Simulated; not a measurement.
# In6P18, r2SCAN: a self-consistent calculation at fixed positions

Program: an electronic-structure code (development build), plane waves with its own PAW datasets. The cell is a slab in vacuum. It was generated, and needn't be a real material.

## Input

Lengths are in Å, energies in eV and positions fractional. Keys for the starting density, mixing and convergence are left out.

```yaml
crystal:
  lattice:
    - [5.449823, 0.0, 0.0]
    - [0.517789, -5.429102, 0.0]
    - [0.0, 0.0, 24.637574]
  atoms:
    - { symbol: In, position: [0.290767, 0.302195, 0.060257] }
    - { symbol: In, position: [0.383237, 0.378566, 0.276771] }
    - { symbol: In, position: [0.445668, 0.482384, 0.495013] }
    - { symbol: In, position: [0.802971, 0.799933, 0.157288] }
    - { symbol: In, position: [0.87171, 0.908451, 0.379662] }
    - { symbol: In, position: [0.956904, 0.003171, 0.600334] }
    - { symbol: P, position: [0.859554, 0.336632, 0.173271] }
    - { symbol: P, position: [0.946222, 0.434925, 0.394953] }
    - { symbol: P, position: [0.03752, 0.509213, 0.615326] }
    - { symbol: P, position: [0.293542, 0.893866, 0.176858] }
    - { symbol: P, position: [0.410679, 0.987147, 0.393358] }
    - { symbol: P, position: [0.491725, 0.059452, 0.612689] }
    - { symbol: P, position: [0.818502, 0.818977, 0.053191] }
    - { symbol: P, position: [0.895186, 0.915569, 0.275556] }
    - { symbol: P, position: [0.985243, 0.018658, 0.498673] }
    - { symbol: P, position: [0.227924, 0.76036, 0.04285] }
    - { symbol: P, position: [0.295314, 0.864602, 0.268102] }
    - { symbol: P, position: [0.391465, 0.956387, 0.482322] }
    - { symbol: P, position: [0.290722, 0.266941, 0.166031] }
    - { symbol: P, position: [0.336098, 0.368074, 0.382784] }
    - { symbol: P, position: [0.437157, 0.456383, 0.604187] }
    - { symbol: P, position: [0.794825, 0.210774, 0.045805] }
    - { symbol: P, position: [0.840373, 0.328913, 0.260978] }
    - { symbol: P, position: [0.929014, 0.413971, 0.482499] }
kpoints:
  mp_grid: { grid: [4, 4, 1], shift: [0.0, 0.0, 0.0] }
magnetization:
  spin_polarized: false
scf:
  occupations: { method: fermi_dirac, width: 0.0121 }
  lower_state_search: "off"
hamiltonian:
  pseudopotentials: { kind: paw }
  xc: r2scan
basis:
  ecutwfc: 500
```

## Result

- Free energy: -47333.8910 eV per cell, -1972.2455 eV per atom (its zero depends on the PAW datasets)
- Energy extrapolated to zero smearing: -47333.8881 eV per cell
- Valence electrons: 168
- k-points at the start of the run: 10
- Spin: not polarised

Electrons near each atom are the smooth valence density's integral over a sphere (radii in Å: In 1.40, P 1.39). The spheres may overlap, only waves up to 11 Å⁻¹ are summed, and the values aren't ionic charges.

| Atom | Electrons |
|---|---|
| In 1 | 11.41 |
| In 2 | 11.48 |
| In 3 | 11.41 |
| In 4 | 11.42 |
| In 5 | 11.48 |
| In 6 | 11.44 |
| P 7 | 4.66 |
| P 8 | 4.82 |
| P 9 | 4.37 |
| P 10 | 4.80 |
| P 11 | 4.87 |
| P 12 | 4.44 |
| P 13 | 4.65 |
| P 14 | 4.69 |
| P 15 | 4.72 |
| P 16 | 4.38 |
| P 17 | 4.70 |
| P 18 | 4.68 |
| P 19 | 4.78 |
| P 20 | 4.90 |
| P 21 | 4.63 |
| P 22 | 4.42 |
| P 23 | 4.73 |
| P 24 | 4.76 |

Long-wave Fourier components of the smooth valence density, as its integral over the cell times exp(-iG·r), in electrons:

| h k l | d, Å | Re | Im |
|---|---|---|---|
| 0 0 1 | 24.638 | -33.8 | -62.8 |
| 0 0 2 | 12.319 | 18.5 | -28.8 |
| 0 0 3 | 8.213 | -1.70 | -1.04 |
| 0 0 4 | 6.159 | -7.74 | -15.1 |
| 0 1 0 | 5.429 | 6.24 | -9.77 |
| 1 0 0 | 5.425 | 6.77 | -6.30 |
| 0 1 1 | 5.302 | -3.20 | 1.50 |
| 0 1 -1 | 5.302 | -0.82 | 0.44 |
| 1 0 1 | 5.298 | -1.37 | -0.20 |
| 1 0 -1 | 5.298 | 0.28 | -2.38 |
| 0 1 2 | 4.968 | -4.00 | -7.66 |
| 0 1 -2 | 4.968 | -0.41 | 0.26 |
| 1 0 2 | 4.965 | -1.13 | -11.1 |
| 1 0 -2 | 4.965 | -0.31 | 0.77 |

This state isn't known to be the ground state.
